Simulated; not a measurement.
# Cs6Se4O16H2, r2SCAN: a self-consistent calculation at fixed positions

Program: an electronic-structure code (development build), plane waves with its own PAW datasets. The cell is a slab in vacuum. It was generated, and needn't be a real material.

## Input

Lengths are in Å, energies in eV and positions fractional. Keys for the starting density, mixing and convergence are left out.

```yaml
crystal:
  lattice:
    - [8.463884, 0.0, 0.0]
    - [-2.746601, 10.47101, 0.0]
    - [0.0, 0.0, 14.460992]
  atoms:
    - { symbol: Cs, position: [0.933002, 0.238363, 0.102883] }
    - { symbol: Cs, position: [0.799705, 0.720792, 0.305074] }
    - { symbol: Cs, position: [0.26848, 0.626853, 0.183373] }
    - { symbol: Cs, position: [0.138801, 0.112661, 0.38555] }
    - { symbol: Cs, position: [0.593164, 0.849228, 0.025044] }
    - { symbol: Cs, position: [0.456965, 0.336236, 0.226101] }
    - { symbol: Se, position: [0.728278, 0.558201, 0.05357] }
    - { symbol: Se, position: [0.587701, 0.029126, 0.255535] }
    - { symbol: Se, position: [0.139159, 0.929237, 0.150509] }
    - { symbol: Se, position: [0.000136, 0.407975, 0.352975] }
    - { symbol: O, position: [0.259447, 0.886046, 0.078398] }
    - { symbol: O, position: [0.122737, 0.365211, 0.281644] }
    - { symbol: O, position: [0.585776, 0.096543, 0.154607] }
    - { symbol: O, position: [0.454684, 0.578427, 0.357373] }
    - { symbol: O, position: [0.600226, 0.60165, 0.12629] }
    - { symbol: O, position: [0.470799, 0.079087, 0.327634] }
    - { symbol: O, position: [0.277591, 0.389346, 0.048973] }
    - { symbol: O, position: [0.140688, 0.865705, 0.252971] }
    - { symbol: O, position: [0.918326, 0.621311, 0.09781] }
    - { symbol: O, position: [0.780313, 0.101843, 0.301902] }
    - { symbol: O, position: [0.946802, 0.858667, 0.107544] }
    - { symbol: O, position: [0.818182, 0.341211, 0.310362] }
    - { symbol: O, position: [0.70878, 0.402222, 0.045866] }
    - { symbol: O, position: [0.565663, 0.887521, 0.249783] }
    - { symbol: O, position: [0.159208, 0.079047, 0.155548] }
    - { symbol: O, position: [0.023911, 0.562774, 0.358269] }
    - { symbol: H, position: [0.93162, 0.738912, 0.100417] }
    - { symbol: H, position: [0.793527, 0.222857, 0.305186] }
kpoints:
  mp_grid: { grid: [3, 2, 1], shift: [0.0, 0.5, 0.0] }
magnetization:
  spin_polarized: false
scf:
  occupations: { method: methfessel_paxton, width: 0.0183 }
  lower_state_search: "off"
hamiltonian:
  pseudopotentials: { kind: paw }
  xc: r2scan
basis:
  ecutwfc: 500
```

## Result

- Free energy: -65140.2690 eV per cell, -2326.4382 eV per atom (its zero depends on the PAW datasets)
- Energy extrapolated to zero smearing: -65140.2682 eV per cell
- Valence electrons: 216
- k-points at the start of the run: 3
- Spin: not polarised

Electrons near each atom are the smooth valence density's integral over a sphere (radii in Å: Cs 1.40, Se 1.40, O 0.95, H 0.66). The spheres may overlap, only waves up to 11 Å⁻¹ are summed, and the values aren't ionic charges.

| Atom | Electrons |
|---|---|
| Cs 1 | 6.69 |
| Cs 2 | 6.69 |
| Cs 3 | 6.69 |
| Cs 4 | 6.68 |
| Cs 5 | 6.68 |
| Cs 6 | 6.69 |
| Se 7 | 17.07 |
| Se 8 | 18.79 |
| Se 9 | 18.45 |
| Se 10 | 17.56 |
| O 11 | 5.83 |
| O 12 | 5.83 |
| O 13 | 5.80 |
| O 14 | 5.24 |
| O 15 | 5.75 |
| O 16 | 5.82 |
| O 17 | 5.24 |
| O 18 | 5.80 |
| O 19 | 5.80 |
| O 20 | 5.77 |
| O 21 | 5.80 |
| O 22 | 5.87 |
| O 23 | 5.71 |
| O 24 | 6.02 |
| O 25 | 5.86 |
| O 26 | 5.75 |
| H 27 | 0.73 |
| H 28 | 0.71 |

Long-wave Fourier components of the smooth valence density, as its integral over the cell times exp(-iG·r), in electrons:

| h k l | d, Å | Re | Im |
|---|---|---|---|
| 0 0 1 | 14.461 | 46.4 | -155 |
| 0 1 0 | 10.471 | 2.20 | 1.19 |
| 0 1 1 | 8.481 | -2.77 | 8.75 |
| 0 1 -1 | 8.481 | 5.23 | 33.8 |
| 1 0 0 | 8.187 | 11.7 | 12.7 |
| 1 -1 0 | 7.429 | -15.1 | -13.2 |
| 0 0 2 | 7.231 | -39.4 | -26.0 |
| 1 0 1 | 7.124 | -5.36 | 2.07 |
| 1 0 -1 | 7.124 | -11.6 | 19.1 |
| 1 -1 1 | 6.608 | 12.9 | -6.65 |
| 1 -1 -1 | 6.608 | 21.9 | -46.6 |
| 0 1 2 | 5.950 | -4.93 | -5.57 |
| 0 1 -2 | 5.950 | -53.4 | 27.1 |
| 1 1 0 | 5.777 | -16.2 | -22.3 |

This state isn't known to be the ground state.
